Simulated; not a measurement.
# K2Au2S2, Hartree-Fock: a self-consistent calculation at fixed positions

Program: an electronic-structure code (development build), plane waves with its own PAW datasets. The cell is strained, with displaced atoms. It was generated, and needn't be a real material.

## Input

Lengths are in Å, energies in eV and positions fractional. Keys for the starting density, mixing and convergence are left out.

```yaml
crystal:
  lattice:
    - [3.110578, 3.911286, 0.062177]
    - [3.004163, -3.825829, 0.038291]
    - [-0.10391, -0.019839, -6.284236]
  atoms:
    - { symbol: K, position: [0.371843, 0.610337, 0.759031] }
    - { symbol: K, position: [0.639532, 0.358193, 0.25181] }
    - { symbol: Au, position: [0.025591, 0.988384, 0.010886] }
    - { symbol: Au, position: [0.967695, 0.014098, 0.480903] }
    - { symbol: S, position: [0.79862, 0.196097, 0.733642] }
    - { symbol: S, position: [0.202559, 0.819448, 0.258368] }
kpoints:
  mp_grid: { grid: [2, 3, 2], shift: [0, 0, 0] }
magnetization:
  spin_polarized: false
scf:
  occupations: { method: fermi_dirac }
hamiltonian:
  pseudopotentials: { kind: paw }
  xc: hf
basis:
  ecutwfc: 420
```

## Result

The hybrid ran on the mesh above. Its free energy and density were then corrected to a 4×4×3 mesh, by adding the change that a PBE run showed between the two meshes.

- Free energy: -30859.0310 eV per cell, -5143.1718 eV per atom (its zero depends on the PAW datasets)
- Valence electrons: 68
- k-points at the start of the run: 8
- Spin: not polarised

Electrons near each atom are the smooth valence density's integral over a sphere (radii in Å: K 1.40, Au 1.40, S 1.32). The spheres may overlap, only waves up to 11 Å⁻¹ are summed, and the values aren't ionic charges.

| Atom | Electrons |
|---|---|
| K 1 | 7.84 |
| K 2 | 7.87 |
| Au 3 | 18.27 |
| Au 4 | 18.39 |
| S 5 | 5.79 |
| S 6 | 6.04 |

Long-wave Fourier components of the smooth valence density, as the integral over the cell of the density times exp(-iG·r), in electrons:

| h k l | d, Å | Re | Im |
|---|---|---|---|
| 0 0 1 | 6.282 | -0.39 | -3.18 |
| 1 0 0 | 4.860 | 24.3 | 0.98 |
| 0 1 0 | 4.732 | 24.7 | -1.37 |
| 1 0 -1 | 3.900 | -2.19 | -2.68 |
| 1 -1 0 | 3.867 | 20.4 | 0.62 |
| 0 1 -1 | 3.820 | 1.39 | 6.52 |
| 1 0 1 | 3.790 | 1.88 | -8.39 |
| 0 1 1 | 3.740 | -2.13 | -1.09 |
| 1 -1 -1 | 3.301 | 15.1 | -5.29 |
| 1 -1 1 | 3.285 | -13.7 | -7.31 |
| 0 0 2 | 3.141 | 7.68 | 1.69 |
| 1 1 0 | 3.055 | 39.1 | 0.68 |
| 1 1 -1 | 2.784 | 0.71 | -0.06 |
| 1 1 1 | 2.713 | -0.74 | -4.14 |

This state isn't known to be the ground state.
